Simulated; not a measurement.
# Na2Ag2Ho2S6, RPBE: a self-consistent calculation at fixed positions

Program: an electronic-structure code (development build), plane waves with its own PAW datasets. The cell is a known structure type with other elements put in, at an estimated volume. It was generated, and needn't be a real material.

## Input

Lengths are in Å, energies in eV and positions fractional. Keys for the starting density, mixing and convergence are left out.

```yaml
crystal:
  lattice:
    - [3.907077, 0.0, 0.0]
    - [1.953538, -6.735194, 0.0]
    - [0.0, 0.0, -10.035626]
  atoms:
    - { symbol: Na, position: [0.74013, 0.51974, 0.75] }
    - { symbol: Na, position: [0.25987, 0.48026, 0.25] }
    - { symbol: Ag, position: [0.4537, 0.0926, 0.75] }
    - { symbol: Ag, position: [0.5463, 0.9074, 0.25] }
    - { symbol: Ho, position: [0.0, 0.0, 0.0] }
    - { symbol: Ho, position: [0.0, 0.0, 0.5] }
    - { symbol: S, position: [0.06374, 0.87252, 0.75] }
    - { symbol: S, position: [0.93626, 0.12748, 0.25] }
    - { symbol: S, position: [0.37303, 0.25394, 0.96115] }
    - { symbol: S, position: [0.62697, 0.74606, 0.46115] }
    - { symbol: S, position: [0.62697, 0.74606, 0.03885] }
    - { symbol: S, position: [0.37303, 0.25394, 0.53885] }
kpoints:
  mp_grid: { grid: [5, 3, 2], shift: [0.5, 0.5, 0.0] }
magnetization:
  spin_polarized: false
scf:
  occupations: { method: fermi_dirac }
  lower_state_search: "off"
hamiltonian:
  pseudopotentials: { kind: paw }
  xc: rpbe
basis:
  ecutwfc: 420
```

## Result

- Free energy: -46276.5670 eV per cell, -3856.3806 eV per atom (its zero depends on the PAW datasets)
- Energy extrapolated to zero smearing: -46275.9685 eV per cell
- Valence electrons: 134
- k-points at the start of the run: 16
- Spin: not polarised

Electrons near each atom are the smooth valence density's integral over a sphere (radii in Å: Na 1.40, Ag 1.40, Ho 1.40, S 1.32). The spheres may overlap, only waves up to 11 Å⁻¹ are summed, and the values aren't ionic charges.

| Atom | Electrons |
|---|---|
| Na 1 | 8.12 |
| Na 2 | 8.12 |
| Ag 3 | 18.34 |
| Ag 4 | 18.34 |
| Ho 5 | 19.12 |
| Ho 6 | 19.12 |
| S 7 | 5.45 |
| S 8 | 5.45 |
| S 9 | 5.39 |
| S 10 | 5.39 |
| S 11 | 5.39 |
| S 12 | 5.39 |

Long-wave Fourier components of the smooth valence density, as its integral over the cell times exp(-iG·r), in electrons:

| h k l | d, Å | Re | Im |
|---|---|---|---|
| 0 1 0 | 6.735 | 57.0 | 0.00 |
| 0 1 1 | 5.593 | 14.1 | 0.00 |
| 0 1 -1 | 5.593 | -14.1 | 0.00 |
| 0 0 2 | 5.018 | -5.78 | 0.00 |
| 0 1 2 | 4.024 | 15.8 | 0.00 |
| 0 1 -2 | 4.024 | 15.8 | 0.00 |
| 1 1 0 | 3.752 | -1.08 | 0.00 |
| 1 0 0 | 3.752 | -1.08 | 0.00 |
| 1 1 1 | 3.515 | 1.04 | 0.00 |
| 1 1 -1 | 3.515 | -1.04 | 0.00 |
| 1 0 1 | 3.515 | -1.04 | 0.00 |
| 1 0 -1 | 3.515 | 1.04 | 0.00 |
| 0 2 0 | 3.368 | 40.4 | 0.00 |
| 0 2 1 | 3.193 | 21.5 | 0.00 |

This state isn't known to be the ground state.
